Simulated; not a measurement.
# La2Pd2K2O6, a composed functional: a self-consistent calculation at fixed positions

Program: an electronic-structure code (development build), plane waves with its own PAW datasets. The cell is a slab in vacuum. It was generated, and needn't be a real material.

## Input

Lengths are in Å, energies in eV and positions fractional. Keys for the starting density, mixing and convergence are left out.

```yaml
crystal:
  lattice:
    - [3.984229, 0.0, 0.0]
    - [2.056852, -8.579266, 0.0]
    - [0.0, 0.0, 16.395303]
  atoms:
    - { symbol: La, position: [0.617596, 0.894569, 0.035232] }
    - { symbol: La, position: [0.141422, 0.782393, 0.225704] }
    - { symbol: Pd, position: [0.98166, 0.161218, 0.02269] }
    - { symbol: Pd, position: [0.812063, 0.510797, 0.211736] }
    - { symbol: K, position: [0.35976, 0.489008, 0.050954] }
    - { symbol: K, position: [0.437922, 0.179022, 0.214682] }
    - { symbol: O, position: [0.72514, 0.704572, 0.138536] }
    - { symbol: O, position: [0.030691, 0.98502, 0.106762] }
    - { symbol: O, position: [0.320676, 0.50887, 0.223289] }
    - { symbol: O, position: [0.487899, 0.136382, 0.025621] }
    - { symbol: O, position: [0.939026, 0.311155, 0.29748] }
    - { symbol: O, position: [0.602796, 0.914586, 0.283611] }
kpoints:
  mp_grid: { grid: [5, 2, 1], shift: [0.5, 0.5, 0.0] }
magnetization:
  spin_polarized: false
scf:
  occupations: { method: fermi_dirac }
  lower_state_search: "off"
hamiltonian:
  pseudopotentials: { kind: paw }
  xc: { exchange: { rpw86: 0.82, b88: 0.18 }, correlation: pbe }
basis:
  ecutwfc: 420
```

## Result

- Free energy: -33169.3948 eV per cell, -2764.1162 eV per atom (its zero depends on the PAW datasets)
- Energy extrapolated to zero smearing: -33169.2003 eV per cell
- Valence electrons: 112
- k-points at the start of the run: 5
- Spin: not polarised

Electrons near each atom are the smooth valence density's integral over a sphere (radii in Å: La 1.40, Pd 1.40, K 1.40, O 0.95). The spheres may overlap, only waves up to 11 Å⁻¹ are summed, and the values aren't ionic charges.

| Atom | Electrons |
|---|---|
| La 1 | 8.50 |
| La 2 | 8.27 |
| Pd 3 | 17.49 |
| Pd 4 | 17.45 |
| K 5 | 7.84 |
| K 6 | 7.90 |
| O 7 | 5.67 |
| O 8 | 5.64 |
| O 9 | 5.66 |
| O 10 | 5.76 |
| O 11 | 5.32 |
| O 12 | 5.50 |

Long-wave Fourier components of the smooth valence density, as its integral over the cell times exp(-iG·r), in electrons:

| h k l | d, Å | Re | Im |
|---|---|---|---|
| 0 0 1 | 16.395 | 55.9 | -70.5 |
| 0 1 0 | 8.579 | 2.03 | -6.82 |
| 0 0 2 | 8.198 | -9.97 | -37.1 |
| 0 1 1 | 7.601 | 15.1 | 2.02 |
| 0 1 -1 | 7.601 | 7.28 | -18.9 |
| 0 1 2 | 5.927 | 29.9 | -12.5 |
| 0 1 -2 | 5.927 | 20.4 | -17.3 |
| 0 0 3 | 5.465 | 8.94 | 9.31 |
| 0 1 3 | 4.609 | 17.9 | -35.4 |
| 0 1 -3 | 4.609 | 23.8 | -2.70 |
| 0 2 0 | 4.290 | 9.88 | -9.51 |
| 0 2 1 | 4.150 | 5.42 | -24.6 |
| 0 2 -1 | 4.150 | 4.00 | -6.32 |
| 0 0 4 | 4.099 | 38.4 | -7.72 |

This state isn't known to be the ground state.
